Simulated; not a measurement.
# Sr4Cd8, a composed functional: a self-consistent calculation at fixed positions

Program: an electronic-structure code (development build), plane waves with its own PAW datasets. The cell is a known structure type with other elements put in, at an estimated volume. It was generated, and needn't be a real material.

## Input

Lengths are in Å, energies in eV and positions fractional. Keys for the starting density, mixing and convergence are left out.

```yaml
crystal:
  lattice:
    - [10.98317, 0.0, 0.0]
    - [0.0, 4.38329, 0.0]
    - [0.0, 0.0, 7.469411]
  atoms:
    - { symbol: Sr, position: [0.17, 0.25, 0.13] }
    - { symbol: Sr, position: [0.33, 0.75, 0.63] }
    - { symbol: Sr, position: [0.67, 0.25, 0.37] }
    - { symbol: Sr, position: [0.83, 0.75, 0.87] }
    - { symbol: Cd, position: [0.392, 0.25, 0.377] }
    - { symbol: Cd, position: [0.108, 0.75, 0.877] }
    - { symbol: Cd, position: [0.892, 0.25, 0.123] }
    - { symbol: Cd, position: [0.608, 0.75, 0.623] }
    - { symbol: Cd, position: [0.38, 0.25, 0.883] }
    - { symbol: Cd, position: [0.12, 0.75, 0.383] }
    - { symbol: Cd, position: [0.88, 0.25, 0.617] }
    - { symbol: Cd, position: [0.62, 0.75, 0.117] }
kpoints:
  mp_grid: { grid: [2, 4, 3], shift: [0.5, 0.5, 0.5] }
magnetization:
  spin_polarized: false
scf:
  occupations: { method: fermi_dirac }
  lower_state_search: "off"
hamiltonian:
  pseudopotentials: { kind: paw }
  xc:
    exchange: { pbe: { weight: 1.0, kappa: 1.037, mu: 0.1804 } }
    correlation: lyp
basis:
  ecutwfc: 420
```

## Result

- Free energy: -79861.3541 eV per cell, -6655.1128 eV per atom (its zero depends on the PAW datasets)
- Energy extrapolated to zero smearing: -79861.2138 eV per cell
- Valence electrons: 200
- k-points at the start of the run: 4
- Spin: not polarised

Electrons near each atom are the smooth valence density's integral over a sphere (radii in Å: Sr 1.40, Cd 1.40). The spheres may overlap, only waves up to 11 Å⁻¹ are summed, and the values aren't ionic charges.

| Atom | Electrons |
|---|---|
| Sr 1 | 8.21 |
| Sr 2 | 8.21 |
| Sr 3 | 8.21 |
| Sr 4 | 8.21 |
| Cd 5 | 18.82 |
| Cd 6 | 18.82 |
| Cd 7 | 18.82 |
| Cd 8 | 18.82 |
| Cd 9 | 18.78 |
| Cd 10 | 18.78 |
| Cd 11 | 18.78 |
| Cd 12 | 18.78 |

Long-wave Fourier components of the smooth valence density, as its integral over the cell times exp(-iG·r), in electrons:

| h k l | d, Å | Re | Im |
|---|---|---|---|
| 1 0 1 | 6.176 | 11.7 | 0.00 |
| 1 0 -1 | 6.176 | 11.7 | 0.00 |
| 2 0 0 | 5.492 | 3.05 | 0.00 |
| 2 0 1 | 4.425 | -15.4 | 0.00 |
| 2 0 -1 | 4.425 | 15.4 | 0.00 |
| 0 1 1 | 3.780 | -18.5 | 0.00 |
| 0 1 -1 | 3.780 | 18.5 | 0.00 |
| 0 0 2 | 3.735 | 6.26 | 0.00 |
| 1 1 1 | 3.575 | -16.7 | 0.00 |
| 1 1 -1 | 3.575 | -16.7 | 0.00 |
| 1 -1 1 | 3.575 | 16.7 | 0.00 |
| 1 -1 -1 | 3.575 | 16.7 | 0.00 |
| 1 0 2 | 3.536 | 58.7 | 0.00 |
| 1 0 -2 | 3.536 | -58.7 | 0.00 |

This state isn't known to be the ground state.
